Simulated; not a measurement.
# Cs2H6B6, PBE: a self-consistent calculation at fixed positions

Program: an electronic-structure code (development build), plane waves with its own PAW datasets. The cell is strained, with displaced atoms. It was generated, and needn't be a real material.

## Input

Lengths are in Å, energies in eV and positions fractional. Keys for the starting density, mixing and convergence are left out.

```yaml
crystal:
  lattice:
    - [0.028159, 4.88602, 4.725393]
    - [5.210676, -0.014291, 4.767843]
    - [5.0423, 4.760094, 0.154085]
  atoms:
    - { symbol: Cs, position: [0.252683, 0.24893, 0.247166] }
    - { symbol: Cs, position: [0.743172, 0.756794, 0.745954] }
    - { symbol: H, position: [0.756618, 0.242576, 0.243262] }
    - { symbol: H, position: [0.245567, 0.754146, 0.242922] }
    - { symbol: H, position: [0.24672, 0.752849, 0.751546] }
    - { symbol: H, position: [0.755724, 0.240717, 0.757262] }
    - { symbol: H, position: [0.247432, 0.239314, 0.754242] }
    - { symbol: H, position: [0.75642, 0.752479, 0.244566] }
    - { symbol: B, position: [0.871797, 0.129882, 0.129179] }
    - { symbol: B, position: [0.124196, 0.876546, 0.125234] }
    - { symbol: B, position: [0.122645, 0.875037, 0.876494] }
    - { symbol: B, position: [0.872382, 0.12736, 0.870661] }
    - { symbol: B, position: [0.131417, 0.129283, 0.861661] }
    - { symbol: B, position: [0.873992, 0.871301, 0.12813] }
kpoints:
  mp_grid: { grid: [3, 3, 4], shift: [0.0, 0.0, 0.5] }
magnetization:
  spin_polarized: false
scf:
  occupations: { method: cold, width: 0.1177 }
  lower_state_search: "off"
hamiltonian:
  pseudopotentials: { kind: paw }
  xc: pbe
basis:
  ecutwfc: 420
```

## Result

- Free energy: -12375.6869 eV per cell, -883.9776 eV per atom (its zero depends on the PAW datasets)
- Energy extrapolated to zero smearing: -12375.6869 eV per cell
- Valence electrons: 42
- k-points at the start of the run: 18
- Spin: not polarised

Electrons near each atom are the smooth valence density's integral over a sphere (radii in Å: Cs 1.40, H 0.66, B 1.15). The spheres may overlap, only waves up to 11 Å⁻¹ are summed, and the values aren't ionic charges.

| Atom | Electrons |
|---|---|
| Cs 1 | 6.68 |
| Cs 2 | 6.68 |
| H 3 | 0.81 |
| H 4 | 0.82 |
| H 5 | 0.73 |
| H 6 | 0.85 |
| H 7 | 0.90 |
| H 8 | 0.86 |
| B 9 | 3.40 |
| B 10 | 3.63 |
| B 11 | 3.47 |
| B 12 | 3.62 |
| B 13 | 3.71 |
| B 14 | 3.72 |

Long-wave Fourier components of the smooth valence density, as its integral over the cell times exp(-iG·r), in electrons:

| h k l | d, Å | Re | Im |
|---|---|---|---|
| 0 1 0 | 5.690 | 10.9 | -0.10 |
| 1 1 1 | 5.681 | 10.7 | 0.04 |
| 1 0 0 | 5.633 | 10.2 | 0.03 |
| 0 0 1 | 5.441 | 10.2 | 0.09 |
| 0 1 1 | 5.108 | -0.55 | 0.12 |
| 1 0 1 | 4.828 | -0.47 | -0.32 |
| 1 1 0 | 4.666 | -0.55 | 0.06 |
| 1 -1 0 | 3.560 | 9.94 | 0.20 |
| 1 2 1 | 3.517 | 9.62 | -0.09 |
| 1 1 2 | 3.459 | 9.38 | 0.42 |
| 2 1 1 | 3.397 | 9.03 | 0.22 |
| 1 0 -1 | 3.377 | 8.90 | 0.00 |
| 0 1 -1 | 3.315 | 8.51 | -0.32 |
| 0 2 1 | 3.091 | 1.71 | 0.14 |

This state isn't known to be the ground state.
